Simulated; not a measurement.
# Sn2Y2Au2GaRhLi2, a composed functional: a self-consistent calculation at fixed positions

Program: an electronic-structure code (development build), plane waves with its own PAW datasets. The cell is a stack of two films. It was generated, and needn't be a real material.

## Input

Lengths are in Å, energies in eV and positions fractional. Keys for the starting density, mixing and convergence are left out.

```yaml
crystal:
  lattice:
    - [4.575132, 0.000848, -0.001734]
    - [2.2883, 3.961644, -0.000332]
    - [-0.004779, 0.001702, 12.618635]
  atoms:
    - { symbol: Sn, position: [0.98793, 0.022441, 0.186871] }
    - { symbol: Sn, position: [0.63229, 0.644706, 0.534274] }
    - { symbol: "Y", position: [0.230147, 0.385257, 0.051008] }
    - { symbol: "Y", position: [0.291941, 0.373245, 0.371015] }
    - { symbol: Au, position: [0.937291, 0.010027, 0.621133] }
    - { symbol: Au, position: [0.709335, 0.676796, 0.235769] }
    - { symbol: Ga, position: [0.559631, 0.890185, 0.936901] }
    - { symbol: Rh, position: [0.249725, 0.585316, 0.847288] }
    - { symbol: Li, position: [0.582988, 0.985565, 0.747565] }
    - { symbol: Li, position: [0.926386, 0.260696, 0.805338] }
kpoints:
  mp_grid: { grid: [5, 5, 2], shift: [0.0, 0.0, 0.5] }
magnetization:
  spin_polarized: false
scf:
  occupations: { method: fermi_dirac }
  lower_state_search: "off"
hamiltonian:
  pseudopotentials: { kind: paw }
  xc: { exchange: r2scan, correlation: pbesol }
basis:
  ecutwfc: 500
```

## Result

- Free energy: -56815.3129 eV per cell, -5681.5313 eV per atom (its zero depends on the PAW datasets)
- Energy extrapolated to zero smearing: -56815.2303 eV per cell
- Valence electrons: 124
- k-points at the start of the run: 25
- Spin: not polarised

Electrons near each atom are the smooth valence density's integral over a sphere (radii in Å: Sn 1.40, Y 1.40, Au 1.40, Ga 1.40, Rh 1.40, Li 1.40). The spheres may overlap, only waves up to 11 Å⁻¹ are summed, and the values aren't ionic charges.

| Atom | Electrons |
|---|---|
| Sn 1 | 12.49 |
| Sn 2 | 12.21 |
| Y 3 | 8.99 |
| Y 4 | 8.69 |
| Au 5 | 17.84 |
| Au 6 | 18.03 |
| Ga 7 | 12.07 |
| Rh 8 | 16.15 |
| Li 9 | 3.00 |
| Li 10 | 2.79 |

Long-wave Fourier components of the smooth valence density, as its integral over the cell times exp(-iG·r), in electrons:

| h k l | d, Å | Re | Im |
|---|---|---|---|
| 0 0 1 | 12.619 | 5.18 | -1.96 |
| 0 0 2 | 6.309 | -8.08 | -5.82 |
| 0 0 3 | 4.206 | -13.3 | 35.1 |
| 1 1 0 | 3.963 | -1.88 | 2.06 |
| 1 0 0 | 3.961 | 2.43 | 6.97 |
| 0 1 0 | 3.961 | 0.71 | 20.3 |
| 1 1 -1 | 3.781 | -0.22 | -6.56 |
| 1 0 -1 | 3.780 | -14.9 | -14.1 |
| 1 1 1 | 3.780 | -24.7 | 22.6 |
| 0 1 1 | 3.780 | -2.10 | 8.30 |
| 0 1 -1 | 3.779 | -1.09 | -4.69 |
| 1 0 1 | 3.779 | 3.73 | -15.6 |
| 1 1 -2 | 3.356 | 2.15 | 15.7 |
| 1 0 -2 | 3.356 | -33.8 | 16.2 |

This state isn't known to be the ground state.
